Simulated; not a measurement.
# Th6Ge4, RPBE: a self-consistent calculation at fixed positions

Program: an electronic-structure code (development build), plane waves with its own PAW datasets. The cell is disordered. It was generated, and needn't be a real material.

## Input

Lengths are in Å, energies in eV and positions fractional. Keys for the starting density, mixing and convergence are left out.

```yaml
crystal:
  lattice:
    - [5.92088, 0.117516, 0.184539]
    - [-0.404576, 6.865463, -2.163407]
    - [1.074175, 0.650431, 6.355816]
  atoms:
    - { symbol: Th, position: [0.618813, 0.326724, 0.510682] }
    - { symbol: Th, position: [0.911429, 0.709819, 0.587362] }
    - { symbol: Th, position: [0.46549, 0.907527, 0.387539] }
    - { symbol: Th, position: [0.878468, 0.378829, 0.93766] }
    - { symbol: Th, position: [0.977034, 0.86584, 0.085546] }
    - { symbol: Th, position: [0.370321, 0.171494, 0.945416] }
    - { symbol: Ge, position: [0.273088, 0.565698, 0.059926] }
    - { symbol: Ge, position: [0.342429, 0.550462, 0.390492] }
    - { symbol: Ge, position: [0.027388, 0.07778, 0.496784] }
    - { symbol: Ge, position: [0.357367, 0.729349, 0.749131] }
kpoints:
  mp_grid: { grid: [3, 3, 3], shift: [0.5, 0.5, 0.5] }
magnetization:
  spin_polarized: false
scf:
  occupations: { method: fermi_dirac }
  lower_state_search: "off"
hamiltonian:
  pseudopotentials: { kind: paw }
  xc: rpbe
basis:
  ecutwfc: 420
```

## Result

- Free energy: -96710.2398 eV per cell, -9671.0240 eV per atom (its zero depends on the PAW datasets)
- Energy extrapolated to zero smearing: -96710.0499 eV per cell
- Valence electrons: 128
- k-points at the start of the run: 14
- Spin: not polarised

Electrons near each atom are the smooth valence density's integral over a sphere (radii in Å: Th 1.40, Ge 1.40). The spheres may overlap, only waves up to 11 Å⁻¹ are summed, and the values aren't ionic charges.

| Atom | Electrons |
|---|---|
| Th 1 | 8.79 |
| Th 2 | 8.73 |
| Th 3 | 8.85 |
| Th 4 | 8.64 |
| Th 5 | 8.77 |
| Th 6 | 8.68 |
| Ge 7 | 13.42 |
| Ge 8 | 13.57 |
| Ge 9 | 13.10 |
| Ge 10 | 13.28 |

Long-wave Fourier components of the smooth valence density, as its integral over the cell times exp(-iG·r), in electrons:

| h k l | d, Å | Re | Im |
|---|---|---|---|
| 0 1 0 | 7.052 | -9.21 | 14.1 |
| 0 0 1 | 6.218 | -9.80 | 1.01 |
| 1 0 0 | 5.807 | -2.71 | -25.2 |
| 0 1 -1 | 5.219 | -7.97 | -2.52 |
| 1 0 1 | 4.723 | -0.63 | -6.47 |
| 1 -1 0 | 4.495 | -2.78 | 12.3 |
| 1 1 0 | 4.471 | 27.9 | 6.81 |
| 0 1 1 | 4.255 | -10.7 | 0.41 |
| 1 -1 1 | 4.248 | -2.86 | -9.96 |
| 1 0 -1 | 3.886 | 5.78 | -6.93 |
| 1 1 1 | 3.664 | 1.15 | 7.11 |
| 1 1 -1 | 3.596 | -23.3 | 9.11 |
| 0 2 0 | 3.526 | 2.81 | -13.2 |
| 0 2 -1 | 3.375 | -5.05 | 27.8 |

This state isn't known to be the ground state.
